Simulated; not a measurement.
# Te2Mg2, PBE: a self-consistent calculation at fixed positions

Program: an electronic-structure code (development build), plane waves with its own PAW datasets. The cell is a known structure type with other elements put in, then strained and with its atoms displaced. It was generated, and needn't be a real material.

## Input

Lengths are in Å, energies in eV and positions fractional. Keys for the starting density, mixing and convergence are left out.

```yaml
crystal:
  lattice:
    - [5.603344, -0.044268, -0.015098]
    - [-0.053538, 6.909677, -0.062384]
    - [0.018059, -0.054495, 5.680558]
  atoms:
    - { symbol: Te, position: [0.013102, 0.170668, 0.246184] }
    - { symbol: Te, position: [0.976973, 0.821229, 0.745241] }
    - { symbol: Mg, position: [0.567075, 0.713812, 0.204718] }
    - { symbol: Mg, position: [0.537293, 0.320325, 0.734478] }
kpoints:
  mp_grid: { grid: [3, 3, 3], shift: [0.5, 0.0, 0.0] }
magnetization:
  spin_polarized: false
scf:
  occupations: { method: fermi_dirac }
  lower_state_search: "off"
hamiltonian:
  pseudopotentials: { kind: paw }
  xc: pbe
basis:
  ecutwfc: 420
```

## Result

- Free energy: -17804.5402 eV per cell, -4451.1351 eV per atom (its zero depends on the PAW datasets)
- Energy extrapolated to zero smearing: -17804.4475 eV per cell
- Valence electrons: 52
- k-points at the start of the run: 14
- Spin: not polarised

Electrons near each atom are the smooth valence density's integral over a sphere (radii in Å: Te 1.40, Mg 1.40). The spheres may overlap, only waves up to 11 Å⁻¹ are summed, and the values aren't ionic charges.

| Atom | Electrons |
|---|---|
| Te 1 | 13.85 |
| Te 2 | 13.85 |
| Mg 3 | 8.49 |
| Mg 4 | 8.49 |

Long-wave Fourier components of the smooth valence density, as its integral over the cell times exp(-iG·r), in electrons:

| h k l | d, Å | Re | Im |
|---|---|---|---|
| 0 1 0 | 6.908 | 7.10 | 0.95 |
| 0 0 1 | 5.680 | 1.52 | 0.31 |
| 1 0 0 | 5.603 | 10.6 | 6.37 |
| 0 1 -1 | 4.428 | 6.88 | 4.58 |
| 1 -1 0 | 4.385 | 19.9 | -1.38 |
| 0 1 1 | 4.348 | -7.21 | 0.09 |
| 1 1 0 | 4.319 | 11.9 | -1.11 |
| 1 0 1 | 3.989 | -2.69 | -0.17 |
| 1 0 -1 | 3.988 | 0.03 | 1.48 |
| 1 -1 1 | 3.491 | 31.4 | 0.15 |
| 1 1 -1 | 3.457 | 31.3 | -7.98 |
| 0 2 0 | 3.454 | -23.5 | 1.84 |
| 1 -1 -1 | 3.451 | -29.0 | 5.49 |
| 1 1 1 | 3.419 | -32.7 | 1.74 |

This state isn't known to be the ground state.
